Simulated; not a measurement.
# Ba2Br2F2, r2SCAN: a self-consistent calculation at fixed positions

Program: an electronic-structure code (development build), plane waves with its own PAW datasets. The cell is a slab in vacuum. It was generated, and needn't be a real material.

## Input

Lengths are in Å, energies in eV and positions fractional. Keys for the starting density, mixing and convergence are left out.

```yaml
crystal:
  lattice:
    - [4.553429, 0.0, 0.0]
    - [0.012694, -7.405866, 0.0]
    - [0.0, 0.0, 19.52680119]
  atoms:
    - { symbol: Ba, position: [0.251542, 0.211943, 0.53940969] }
    - { symbol: Ba, position: [0.734065, 0.795745, 0.4364601] }
    - { symbol: Br, position: [0.242169, 0.636476, 0.54662621] }
    - { symbol: Br, position: [0.745181, 0.385013, 0.43917617] }
    - { symbol: F, position: [0.722478, 0.006776, 0.56470085] }
    - { symbol: F, position: [0.195549, 0.998305, 0.43529915] }
kpoints:
  mp_grid: { grid: [4, 3, 1], shift: [0.0, 0.5, 0.0] }
magnetization:
  spin_polarized: false
scf:
  occupations: { method: gaussian, width: 0.0192 }
  lower_state_search: "off"
hamiltonian:
  pseudopotentials: { kind: paw }
  xc: r2scan
efield:
  axis: 3
  dipole_correction: true
basis:
  ecutwfc: 500
```

## Result

- Free energy: -19146.3889 eV per cell, -3191.0648 eV per atom (its zero depends on the PAW datasets)
- Energy extrapolated to zero smearing: -19146.3889 eV per cell
- Valence electrons: 48
- k-points at the start of the run: 7
- Spin: not polarised

Electrons near each atom are the smooth valence density's integral over a sphere (radii in Å: Ba 1.40, Br 1.40, F 0.96). The spheres may overlap, only waves up to 11 Å⁻¹ are summed, and the values aren't ionic charges.

| Atom | Electrons |
|---|---|
| Ba 1 | 7.31 |
| Ba 2 | 7.30 |
| Br 3 | 6.13 |
| Br 4 | 6.16 |
| F 5 | 6.68 |
| F 6 | 6.71 |

Long-wave Fourier components of the smooth valence density, as the integral over the cell of the density times exp(-iG·r), in electrons:

| h k l | d, Å | Re | Im |
|---|---|---|---|
| 0 0 1 | 19.527 | -44.1 | -1.90 |
| 0 0 2 | 9.763 | 33.6 | 2.97 |
| 0 1 0 | 7.406 | 9.14 | 0.26 |
| 0 1 1 | 6.925 | -6.61 | 0.17 |
| 0 1 -1 | 6.925 | -9.97 | -0.25 |
| 0 0 3 | 6.509 | -19.3 | -2.77 |
| 0 1 2 | 5.900 | 2.90 | -0.86 |
| 0 1 -2 | 5.900 | 8.93 | -0.20 |
| 0 1 3 | 4.889 | 1.28 | 1.54 |
| 0 1 -3 | 4.889 | -6.20 | 0.89 |
| 0 0 4 | 4.882 | 4.80 | 1.44 |
| 1 0 0 | 4.553 | 0.52 | 0.27 |
| 1 0 1 | 4.434 | 1.30 | -0.81 |
| 1 0 -1 | 4.434 | -2.26 | 1.16 |

This state isn't known to be the ground state.
